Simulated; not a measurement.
# Mg2Sb2Ba, a composed functional: a self-consistent calculation at fixed positions

Program: an electronic-structure code (development build), plane waves with its own PAW datasets. The cell is strained, with displaced atoms. It was generated, and needn't be a real material.

## Input

Lengths are in Å, energies in eV and positions fractional. Keys for the starting density, mixing and convergence are left out.

```yaml
crystal:
  lattice:
    - [2.251468, 3.93455, 0.091564]
    - [-2.334641, 3.982569, 0.131524]
    - [-0.067858, 0.218717, 7.758872]
  atoms:
    - { symbol: Mg, position: [0.301019, 0.316016, 0.624141] }
    - { symbol: Mg, position: [0.663246, 0.702, 0.386427] }
    - { symbol: Sb, position: [0.268828, 0.412578, 0.256681] }
    - { symbol: Sb, position: [0.629856, 0.623988, 0.775927] }
    - { symbol: Ba, position: [0.016418, 0.972598, 0.989457] }
kpoints:
  mp_grid: { grid: [3, 3, 1], shift: [0, 0, 0] }
magnetization:
  spin_polarized: false
scf:
  occupations: { method: fermi_dirac }
hamiltonian:
  pseudopotentials: { kind: paw }
  xc:
    exchange: pbe
    correlation: pbe
    exx: { coeff: 0.248, omega: 0.107 }
basis:
  ecutwfc: 420
```

## Result

The hybrid ran on the mesh above. Its free energy and density were then corrected to a 5×5×3 mesh, by adding the change that a PBE run showed between the two meshes.

- Free energy: -22782.9998 eV per cell, -4556.6000 eV per atom (its zero depends on the PAW datasets)
- Valence electrons: 60
- k-points at the start of the run: 5
- Spin: not polarised

Electrons near each atom are the smooth valence density's integral over a sphere (radii in Å: Mg 1.40, Sb 1.40, Ba 1.40). The spheres may overlap, only waves up to 11 Å⁻¹ are summed, and the values aren't ionic charges.

| Atom | Electrons |
|---|---|
| Mg 1 | 8.92 |
| Mg 2 | 8.95 |
| Sb 3 | 13.35 |
| Sb 4 | 13.37 |
| Ba 5 | 7.51 |

Long-wave Fourier components of the smooth valence density, as its integral over the cell times exp(-iG·r), in electrons:

| h k l | d, Å | Re | Im |
|---|---|---|---|
| 0 0 1 | 7.749 | -3.70 | 0.81 |
| 0 1 0 | 4.002 | -17.6 | 3.19 |
| 1 1 0 | 3.953 | -10.7 | -1.27 |
| 1 0 0 | 3.932 | -10.2 | -4.17 |
| 0 0 2 | 3.874 | -14.8 | 4.97 |
| 0 1 1 | 3.619 | 4.70 | 2.84 |
| 1 1 1 | 3.604 | 24.7 | 2.61 |
| 1 0 1 | 3.526 | -0.07 | -3.08 |
| 0 1 -1 | 3.495 | 10.0 | 0.47 |
| 1 0 -1 | 3.487 | 15.8 | 5.86 |
| 1 1 -1 | 3.444 | 0.46 | -4.57 |
| 1 1 2 | 2.848 | 17.9 | 0.53 |
| 0 1 2 | 2.845 | 1.20 | -1.25 |
| 1 0 2 | 2.779 | -4.73 | 0.08 |

This state isn't known to be the ground state.
